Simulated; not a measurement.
# La2, r2SCAN: a self-consistent calculation at fixed positions

Program: an electronic-structure code (development build), plane waves with its own PAW datasets. The system is an isolated atom, molecule or cluster in a periodic box.

## Input

Lengths are in Å, energies in eV and positions fractional. Keys for the starting density, mixing and convergence are left out.

```yaml
crystal:
  lattice:
    - [10.307385, 0.0, 0.0]
    - [0.0, 16.618628, 0.0]
    - [0.0, 0.0, 11.821537]
  atoms:
    - { symbol: La, position: [0.482298, 0.009076, 0.340315] }
    - { symbol: La, position: [0.464517, 0.302121, 0.511665] }
kpoints:
  mp_grid: { grid: [1, 1, 1], shift: [0.0, 0.0, 0.0] }
magnetization:
  spin_polarized: false
scf:
  occupations: { method: fermi_dirac }
  lower_state_search: "off"
hamiltonian:
  pseudopotentials: { kind: paw }
  xc: r2scan
basis:
  ecutwfc: 500
```

## Result

- Free energy: -12520.5915 eV per cell, -6260.2958 eV per atom (its zero depends on the PAW datasets)
- Energy extrapolated to zero smearing: -12520.3018 eV per cell
- Valence electrons: 22
- k-points at the start of the run: 1
- Spin: not polarised

Electrons near each atom are the smooth valence density's integral over a sphere (radii in Å: La 1.40). The spheres may overlap, only waves up to 11 Å⁻¹ are summed, and the values aren't ionic charges.

| Atom | Electrons |
|---|---|
| La 1 | 8.03 |
| La 2 | 8.03 |

Long-wave Fourier components of the smooth valence density, as its integral over the cell times exp(-iG·r), in electrons:

| h k l | d, Å | Re | Im |
|---|---|---|---|
| 0 1 0 | 16.619 | 7.13 | -10.6 |
| 0 0 1 | 11.822 | -15.4 | -7.72 |
| 1 0 0 | 10.307 | -19.1 | -3.22 |
| 0 1 1 | 9.633 | -1.99 | 1.12 |
| 0 1 -1 | 9.633 | -2.27 | 17.6 |
| 1 1 0 | 8.759 | -8.36 | 8.79 |
| 1 -1 0 | 8.759 | -4.34 | -9.56 |
| 0 2 0 | 8.309 | 1.79 | 4.42 |
| 1 0 1 | 7.769 | 12.8 | 9.34 |
| 1 0 -1 | 7.769 | 14.2 | -4.35 |
| 1 1 1 | 7.038 | 2.84 | -1.02 |
| 1 1 -1 | 7.038 | 4.72 | -15.5 |
| 1 -1 1 | 7.038 | -0.60 | 15.5 |
| 1 -1 -1 | 7.038 | 0.88 | 0.71 |

This state isn't known to be the ground state.
